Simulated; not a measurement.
# Ho4Se8, r2SCAN +U: a self-consistent calculation at fixed positions

Program: an electronic-structure code (development build), plane waves with its own PAW datasets. The cell is a known structure type with other elements put in, at an estimated volume. It was generated, and needn't be a real material. It carries a charge of -1 e.

## Input

Lengths are in Å, energies in eV and positions fractional. Keys for the starting density, mixing and convergence are left out.

```yaml
crystal:
  lattice:
    - [5.10929937, 6.15157891, 0.0]
    - [0.0, 6.15157891, 3.81389358]
    - [5.10929937, 0.0, 3.81389358]
  atoms:
    - { symbol: Ho, position: [0.0, 0.0, 0.0], spin: 4.0 }
    - { symbol: Ho, position: [0.5, 0.5, 0.5], spin: 4.0 }
    - { symbol: Ho, position: [0.25, 0.25, 0.25], spin: 4.0 }
    - { symbol: Ho, position: [0.75, 0.75, 0.75], spin: 4.0 }
    - { symbol: Se, position: [0.2912, 0.0778, 0.9222], spin: 0.0 }
    - { symbol: Se, position: [0.7912, 0.5778, 0.4222], spin: 0.0 }
    - { symbol: Se, position: [0.2088, 0.4222, 0.5778], spin: 0.0 }
    - { symbol: Se, position: [0.7088, 0.9222, 0.0778], spin: 0.0 }
    - { symbol: Se, position: [0.1722, 0.9588, 0.5412], spin: 0.0 }
    - { symbol: Se, position: [0.6722, 0.4588, 0.0412], spin: 0.0 }
    - { symbol: Se, position: [0.3278, 0.5412, 0.9588], spin: 0.0 }
    - { symbol: Se, position: [0.8278, 0.0412, 0.4588], spin: 0.0 }
kpoints:
  mp_grid: { grid: [4, 4, 4], shift: [0.5, 0.5, 0.0] }
magnetization:
  spin_polarized: true
scf:
  occupations: { method: cold, width: 0.0439 }
hamiltonian:
  pseudopotentials: { kind: paw }
  xc: r2scan
  hubbard:
    projectors: all-electron-ortho-atomic
    sites: [{ species: Ho, l: f, u: 6.53, j: 0.69 }]
total_charge: -1
basis:
  ecutwfc: 500
```

## Result

- Free energy: -89150.1238 eV per cell, -7429.1770 eV per atom (its zero depends on the PAW datasets)
- Energy extrapolated to zero smearing: -89150.1240 eV per cell
- Valence electrons: 213
- k-points at the start of the run: 32 (the crystal's symmetry wasn't imposed)
- Spin: collinear

Electrons near each atom are the smooth valence density's integral over a sphere (radii in Å: Ho 1.40, Se 1.40). The spheres may overlap, only waves up to 11 Å⁻¹ are summed, and the values aren't ionic charges. The spin moments are the program's own, from other spheres that don't overlap.

| Atom | Electrons | Spin moment, μB |
|---|---|---|
| Ho 1 | 19.41 | 4.02 |
| Ho 2 | 19.41 | 4.02 |
| Ho 3 | 19.41 | 4.02 |
| Ho 4 | 19.41 | 4.02 |
| Se 5 | 15.49 | 0.09 |
| Se 6 | 15.49 | 0.09 |
| Se 7 | 15.49 | 0.09 |
| Se 8 | 15.49 | 0.09 |
| Se 9 | 15.49 | 0.09 |
| Se 10 | 15.49 | 0.09 |
| Se 11 | 15.49 | 0.09 |
| Se 12 | 15.49 | 0.09 |

Long-wave Fourier components of the smooth valence density, as the integral over the cell of the density times exp(-iG·r), in electrons:

| h k l | d, Å | Re | Im |
|---|---|---|---|
| 2 1 1 | 3.930 | 47.4 | 0.00 |
| 0 1 -1 | 3.930 | 47.4 | 0.00 |
| 1 0 -1 | 3.241 | -5.83 | 0.00 |
| 1 2 1 | 3.241 | -5.83 | 0.00 |
| 2 2 0 | 3.076 | 47.8 | 0.00 |
| 1 1 2 | 3.056 | 74.5 | 0.00 |
| 1 -1 0 | 3.056 | 74.5 | 0.00 |
| 0 0 2 | 2.737 | 58.8 | 0.00 |
| 0 2 0 | 2.737 | 58.8 | 0.00 |
| 2 0 0 | 2.737 | -58.8 | 0.00 |
| 2 2 2 | 2.737 | -58.8 | 0.00 |
| 1 2 -1 | 2.635 | -77.8 | 0.00 |
| 3 2 1 | 2.635 | 77.8 | 0.00 |
| 2 0 2 | 2.555 | -22.8 | 0.00 |

This state isn't known to be the ground state. An open f shell has many self-consistent states, and a run often ends in a higher one.
